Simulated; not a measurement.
# Li2S2Rb2, PBEsol: a self-consistent calculation at fixed positions

Program: an electronic-structure code (development build), plane waves with its own PAW datasets. The cell matches entry 7223669 of the Crystallography Open Database, at 0.978 times its volume per atom.

## Input

Lengths are in Å, energies in eV and positions fractional. Keys for the starting density, mixing and convergence are left out.

```yaml
crystal:
  lattice:
    - [4.391883, 0.0, 0.0]
    - [0.0, 4.391883, 0.0]
    - [0.0, 0.0, 7.20233]
  atoms:
    - { symbol: Li, position: [0.0, 0.0, 0.0] }
    - { symbol: Li, position: [0.5, 0.5, 0.0] }
    - { symbol: S, position: [0.0, 0.5, 0.1798] }
    - { symbol: S, position: [0.5, 0.0, 0.8202] }
    - { symbol: Rb, position: [0.0, 0.5, 0.6576] }
    - { symbol: Rb, position: [0.5, 0.0, 0.3424] }
kpoints:
  mp_grid: { grid: [4, 4, 3], shift: [0.5, 0.5, 0.5] }
magnetization:
  spin_polarized: false
scf:
  occupations: { method: fermi_dirac }
  lower_state_search: "off"
hamiltonian:
  pseudopotentials: { kind: paw }
  xc: pbesol
basis:
  ecutwfc: 420
```

## Result

- Free energy: -8617.1132 eV per cell, -1436.1855 eV per atom (its zero depends on the PAW datasets)
- Energy extrapolated to zero smearing: -8617.1132 eV per cell
- Valence electrons: 36
- k-points at the start of the run: 6
- Spin: not polarised

Electrons near each atom are the smooth valence density's integral over a sphere (radii in Å: Li 1.40, S 1.32, Rb 1.40). The spheres may overlap, only waves up to 11 Å⁻¹ are summed, and the values aren't ionic charges.

| Atom | Electrons |
|---|---|
| Li 1 | 2.78 |
| Li 2 | 2.78 |
| S 3 | 5.30 |
| S 4 | 5.30 |
| Rb 5 | 7.48 |
| Rb 6 | 7.48 |

Long-wave Fourier components of the smooth valence density, as its integral over the cell times exp(-iG·r), in electrons:

| h k l | d, Å | Re | Im |
|---|---|---|---|
| 0 0 1 | 7.202 | 1.63 | 0.00 |
| 0 1 1 | 3.750 | 0.00 | -2.09 |
| 0 1 -1 | 3.750 | 0.00 | 2.09 |
| 1 0 1 | 3.750 | 0.00 | 2.09 |
| 1 0 -1 | 3.750 | 0.00 | -2.09 |
| 0 0 2 | 3.601 | -4.60 | 0.00 |
| 1 1 0 | 3.106 | -10.7 | 0.00 |
| 1 -1 0 | 3.106 | -10.7 | 0.00 |
| 1 1 1 | 2.852 | 5.89 | 0.00 |
| 1 1 -1 | 2.852 | 5.89 | 0.00 |
| 1 -1 1 | 2.852 | 5.89 | 0.00 |
| 1 -1 -1 | 2.852 | 5.89 | 0.00 |
| 0 1 2 | 2.785 | 0.00 | 10.4 |
| 0 1 -2 | 2.785 | 0.00 | -10.4 |

This state isn't known to be the ground state.
